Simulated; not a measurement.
# Cs2Cl6Fe2Ni, PBE: a self-consistent calculation at fixed positions

Program: an electronic-structure code (development build), plane waves with its own PAW datasets. The cell is a crystal's, with a point defect. It was generated, and needn't be a real material.

## Input

Lengths are in Å, energies in eV and positions fractional. Keys for the starting density, mixing and convergence are left out.

```yaml
crystal:
  lattice:
    - [3.612757, 6.193138, -0.081246]
    - [-3.554997, 6.15979, 0.112676]
    - [-0.161646, 0.015126, 6.017639]
  atoms:
    - { symbol: Cs, position: [0.330485, 0.336543, 0.769202] }
    - { symbol: Cs, position: [0.66845, 0.663998, 0.257677] }
    - { symbol: Cl, position: [0.161113, 0.144851, 0.251961] }
    - { symbol: Cl, position: [0.840737, 0.315139, 0.74776] }
    - { symbol: Cl, position: [0.690257, 0.163579, 0.266621] }
    - { symbol: Cl, position: [0.828927, 0.839141, 0.746958] }
    - { symbol: Cl, position: [0.169027, 0.671411, 0.239468] }
    - { symbol: Cl, position: [0.31598, 0.831464, 0.763413] }
    - { symbol: Fe, position: [0.996889, 0.998651, 0.01426] }
    - { symbol: Fe, position: [0.9976, 0.003185, 0.494432] }
    - { symbol: Ni, position: [0.433842, 0.181164, 0.250115] }
kpoints:
  mp_grid: { grid: [3, 3, 3], shift: [0.0, 0.0, 0.5] }
magnetization:
  spin_polarized: false
scf:
  occupations: { method: fermi_dirac }
  lower_state_search: "off"
hamiltonian:
  pseudopotentials: { kind: paw }
  xc: pbe
basis:
  ecutwfc: 420
```

## Result

- Free energy: -32625.8582 eV per cell, -2965.9871 eV per atom (its zero depends on the PAW datasets)
- Energy extrapolated to zero smearing: -32625.6867 eV per cell
- Valence electrons: 110
- k-points at the start of the run: 14
- Spin: not polarised

Electrons near each atom are the smooth valence density's integral over a sphere (radii in Å: Cs 1.40, Cl 1.28, Fe 1.40, Ni 1.38). The spheres may overlap, only waves up to 11 Å⁻¹ are summed, and the values aren't ionic charges.

| Atom | Electrons |
|---|---|
| Cs 1 | 6.70 |
| Cs 2 | 6.70 |
| Cl 3 | 6.39 |
| Cl 4 | 6.20 |
| Cl 5 | 6.90 |
| Cl 6 | 6.18 |
| Cl 7 | 6.21 |
| Cl 8 | 6.20 |
| Fe 9 | 15.38 |
| Fe 10 | 15.41 |
| Ni 11 | 18.50 |

Long-wave Fourier components of the smooth valence density, as its integral over the cell times exp(-iG·r), in electrons:

| h k l | d, Å | Re | Im |
|---|---|---|---|
| 1 0 0 | 6.220 | 14.8 | -6.17 |
| 1 1 0 | 6.176 | 18.7 | 11.0 |
| 0 1 0 | 6.169 | 36.8 | -15.0 |
| 0 0 1 | 6.011 | 0.43 | -18.3 |
| 1 0 -1 | 4.421 | 5.31 | -14.5 |
| 0 1 1 | 4.415 | -13.8 | -7.53 |
| 1 1 1 | 4.319 | 8.81 | 10.1 |
| 1 1 -1 | 4.296 | -8.96 | -8.58 |
| 1 0 1 | 4.230 | -5.67 | 10.5 |
| 0 1 -1 | 4.203 | 12.7 | 9.02 |
| 2 1 0 | 3.584 | 38.6 | -4.70 |
| 1 -1 0 | 3.580 | 23.9 | -13.3 |
| 1 2 0 | 3.555 | 28.4 | 12.7 |
| 1 -1 -1 | 3.151 | 14.4 | 0.85 |

This state isn't known to be the ground state.
